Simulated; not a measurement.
# La4I10, r2SCAN: a self-consistent calculation at fixed positions

Program: an electronic-structure code (development build), plane waves with its own PAW datasets. The cell matches entry 8100408 of the Crystallography Open Database, at 1.040 times its volume per atom.

## Input

Lengths are in Å, energies in eV and positions fractional. Keys for the starting density, mixing and convergence are left out.

```yaml
crystal:
  lattice:
    - [8.72990271, 0.0, 0.0]
    - [0.0, 4.46108584, 0.0]
    - [-0.05155199, 0.0, 14.76956948]
  atoms:
    - { symbol: La, position: [0.42084, 0.25, 0.65836] }
    - { symbol: La, position: [0.57916, 0.75, 0.34164] }
    - { symbol: La, position: [0.91707, 0.25, 0.15865] }
    - { symbol: La, position: [0.08293, 0.75, 0.84135] }
    - { symbol: I, position: [0.69529, 0.25, 0.49188] }
    - { symbol: I, position: [0.30471, 0.75, 0.50812] }
    - { symbol: I, position: [0.04689, 0.25, 0.67838] }
    - { symbol: I, position: [0.95311, 0.75, 0.32162] }
    - { symbol: I, position: [0.3566, 0.25, 0.87902] }
    - { symbol: I, position: [0.6434, 0.75, 0.12098] }
    - { symbol: I, position: [0.84783, 0.25, 0.92992] }
    - { symbol: I, position: [0.15217, 0.75, 0.07008] }
    - { symbol: I, position: [0.33452, 0.25, 0.27313] }
    - { symbol: I, position: [0.66548, 0.75, 0.72687] }
kpoints:
  mp_grid: { grid: [2, 4, 2], shift: [0.0, 0.5, 0.5] }
magnetization:
  spin_polarized: false
scf:
  occupations: { method: methfessel_paxton, width: 0.0815 }
  lower_state_search: "off"
hamiltonian:
  pseudopotentials: { kind: paw }
  xc: r2scan
basis:
  ecutwfc: 500
```

## Result

- Free energy: -100362.8464 eV per cell, -7168.7747 eV per atom (its zero depends on the PAW datasets)
- Energy extrapolated to zero smearing: -100362.8444 eV per cell
- Valence electrons: 214
- k-points at the start of the run: 4
- Spin: not polarised

Electrons near each atom are the smooth valence density's integral over a sphere (radii in Å: La 1.40, I 1.40). The spheres may overlap, only waves up to 11 Å⁻¹ are summed, and the values aren't ionic charges.

| Atom | Electrons |
|---|---|
| La 1 | 8.10 |
| La 2 | 8.10 |
| La 3 | 8.08 |
| La 4 | 8.08 |
| I 5 | 15.14 |
| I 6 | 15.14 |
| I 7 | 15.14 |
| I 8 | 15.14 |
| I 9 | 15.13 |
| I 10 | 15.13 |
| I 11 | 15.15 |
| I 12 | 15.15 |
| I 13 | 15.14 |
| I 14 | 15.14 |

Long-wave Fourier components of the smooth valence density, as its integral over the cell times exp(-iG·r), in electrons:

| h k l | d, Å | Re | Im |
|---|---|---|---|
| 0 0 1 | 14.770 | 1.62 | 0.00 |
| 1 0 0 | 8.730 | 1.88 | 0.00 |
| 1 0 -1 | 7.527 | 15.3 | 0.00 |
| 1 0 1 | 7.504 | 22.6 | 0.00 |
| 0 0 2 | 7.385 | -11.3 | 0.00 |
| 1 0 -2 | 5.648 | -5.45 | 0.00 |
| 1 0 2 | 5.628 | -0.50 | 0.00 |
| 0 0 3 | 4.923 | 0.08 | 0.00 |
| 2 0 0 | 4.365 | -12.6 | 0.00 |
| 1 0 -3 | 4.295 | 0.87 | 0.00 |
| 1 0 3 | 4.282 | 38.7 | 0.00 |
| 0 1 1 | 4.271 | 25.1 | 0.00 |
| 0 1 -1 | 4.271 | -25.1 | 0.00 |
| 2 0 -1 | 4.190 | -6.93 | 0.00 |

This state isn't known to be the ground state.
